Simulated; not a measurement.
# Pb2Br4Cl, r2SCAN: a self-consistent calculation at fixed positions

Program: an electronic-structure code (development build), plane waves with its own PAW datasets. The cell is a crystal's, with a point defect. It was generated, and needn't be a real material.

## Input

Lengths are in Å, energies in eV and positions fractional. Keys for the starting density, mixing and convergence are left out.

```yaml
crystal:
  lattice:
    - [-4.067502, 0.015239, 4.098871]
    - [3.998078, -0.032582, 4.029447]
    - [-0.04782, 8.175987, -0.017343]
  atoms:
    - { symbol: Pb, position: [0.006985, 0.024747, 0.063269] }
    - { symbol: Pb, position: [0.521742, 0.456891, 0.514321] }
    - { symbol: Br, position: [0.934274, 0.507585, 0.252217] }
    - { symbol: Br, position: [0.522799, 0.992258, 0.727219] }
    - { symbol: Br, position: [0.02851, 0.4438, 0.710048] }
    - { symbol: Br, position: [0.506592, 0.005376, 0.259013] }
    - { symbol: Cl, position: [0.533453, 0.531481, 0.934278] }
kpoints:
  mp_grid: { grid: [3, 3, 3], shift: [0.5, 0.0, 0.5] }
magnetization:
  spin_polarized: false
scf:
  occupations: { method: cold, width: 0.2909 }
  lower_state_search: "off"
hamiltonian:
  pseudopotentials: { kind: paw }
  xc: r2scan
basis:
  ecutwfc: 500
```

## Result

- Free energy: -36100.7254 eV per cell, -5157.2465 eV per atom (its zero depends on the PAW datasets)
- Energy extrapolated to zero smearing: -36100.7466 eV per cell
- Valence electrons: 63
- k-points at the start of the run: 14
- Spin: not polarised

Electrons near each atom are the smooth valence density's integral over a sphere (radii in Å: Pb 1.40, Br 1.40, Cl 1.28). The spheres may overlap, only waves up to 11 Å⁻¹ are summed, and the values aren't ionic charges.

| Atom | Electrons |
|---|---|
| Pb 1 | 11.60 |
| Pb 2 | 11.64 |
| Br 3 | 6.01 |
| Br 4 | 5.93 |
| Br 5 | 5.96 |
| Br 6 | 6.01 |
| Cl 7 | 6.02 |

Long-wave Fourier components of the smooth valence density, as its integral over the cell times exp(-iG·r), in electrons:

| h k l | d, Å | Re | Im |
|---|---|---|---|
| 0 0 1 | 8.175 | 2.05 | -1.27 |
| 1 0 0 | 5.774 | -6.22 | 4.52 |
| 0 1 0 | 5.676 | -5.24 | -5.13 |
| 1 0 1 | 4.728 | 16.0 | -7.26 |
| 1 0 -1 | 4.705 | 12.7 | 5.88 |
| 0 1 -1 | 4.688 | 13.7 | 9.06 |
| 0 1 1 | 4.638 | 15.0 | -3.81 |
| 0 0 2 | 4.088 | 2.35 | -7.69 |
| 1 1 0 | 4.064 | 5.85 | -4.09 |
| 1 -1 0 | 4.032 | 6.45 | -1.61 |
| 1 1 -1 | 3.645 | 5.61 | -3.33 |
| 1 -1 1 | 3.633 | 2.05 | 3.25 |
| 1 1 1 | 3.633 | 3.80 | -5.10 |
| 1 -1 -1 | 3.599 | 9.12 | 4.14 |

This state isn't known to be the ground state.
